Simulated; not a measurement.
# S4C4Pb2N4, PBE: a self-consistent calculation at fixed positions

Program: an electronic-structure code (development build), plane waves with its own PAW datasets. The cell is strained, with displaced atoms. It was generated, and needn't be a real material.

## Input

Lengths are in Å, energies in eV and positions fractional. Keys for the starting density, mixing and convergence are left out.

```yaml
crystal:
  lattice:
    - [4.886573, 3.275822, -0.011058]
    - [4.937186, -3.350543, 0.022519]
    - [0.337247, 0.03967, -8.449247]
  atoms:
    - { symbol: S, position: [0.221611, 0.367093, 0.823296] }
    - { symbol: S, position: [0.647764, 0.75749, 0.674287] }
    - { symbol: S, position: [0.76511, 0.638785, 0.172937] }
    - { symbol: S, position: [0.367373, 0.225517, 0.319617] }
    - { symbol: C, position: [0.512982, 0.261033, 0.895809] }
    - { symbol: C, position: [0.740754, 0.493773, 0.615345] }
    - { symbol: C, position: [0.500475, 0.736058, 0.097151] }
    - { symbol: C, position: [0.251547, 0.534366, 0.407137] }
    - { symbol: Pb, position: [0.116127, 0.875057, 0.752239] }
    - { symbol: Pb, position: [0.887345, 0.120563, 0.246211] }
    - { symbol: "N", position: [0.726433, 0.168312, 0.944938] }
    - { symbol: "N", position: [0.815644, 0.278737, 0.568125] }
    - { symbol: "N", position: [0.290656, 0.825116, 0.055041] }
    - { symbol: "N", position: [0.146037, 0.725084, 0.440534] }
kpoints:
  mp_grid: { grid: [4, 3, 2], shift: [0.0, 0.5, 0.5] }
magnetization:
  spin_polarized: false
scf:
  occupations: { method: fermi_dirac }
  lower_state_search: "off"
hamiltonian:
  pseudopotentials: { kind: paw }
  xc: pbe
basis:
  ecutwfc: 420
```

## Result

- Free energy: -29957.4691 eV per cell, -2139.8192 eV per atom (its zero depends on the PAW datasets)
- Energy extrapolated to zero smearing: -29957.4691 eV per cell
- Valence electrons: 88
- k-points at the start of the run: 12
- Spin: not polarised

Electrons near each atom are the smooth valence density's integral over a sphere (radii in Å: S 1.32, C 1.06, Pb 1.40, N 1.02). The spheres may overlap, only waves up to 11 Å⁻¹ are summed, and the values aren't ionic charges.

| Atom | Electrons |
|---|---|
| S 1 | 5.48 |
| S 2 | 5.82 |
| S 3 | 5.72 |
| S 4 | 5.28 |
| C 5 | 4.43 |
| C 6 | 4.69 |
| C 7 | 4.77 |
| C 8 | 4.81 |
| Pb 9 | 11.73 |
| Pb 10 | 11.73 |
| N 11 | 5.11 |
| N 12 | 5.08 |
| N 13 | 5.21 |
| N 14 | 5.44 |

Long-wave Fourier components of the smooth valence density, as the integral over the cell of the density times exp(-iG·r), in electrons:

| h k l | d, Å | Re | Im |
|---|---|---|---|
| 0 0 1 | 8.449 | 0.93 | 0.73 |
| 0 1 0 | 5.532 | 6.45 | 0.98 |
| 1 0 0 | 5.452 | 7.94 | 1.07 |
| 1 1 0 | 4.908 | 21.5 | 0.23 |
| 0 1 1 | 4.657 | 0.49 | -1.57 |
| 1 0 1 | 4.645 | -1.55 | 0.25 |
| 0 1 -1 | 4.600 | 13.0 | 0.67 |
| 1 0 -1 | 4.520 | -12.4 | -0.19 |
| 1 1 1 | 4.317 | -0.34 | -0.84 |
| 0 0 2 | 4.225 | -13.3 | -1.02 |
| 1 1 -1 | 4.174 | 0.84 | -1.55 |
| 1 0 2 | 3.389 | 3.15 | 0.48 |
| 0 1 2 | 3.380 | 1.89 | 1.46 |
| 0 1 -2 | 3.336 | -20.2 | 0.17 |

This state isn't known to be the ground state.
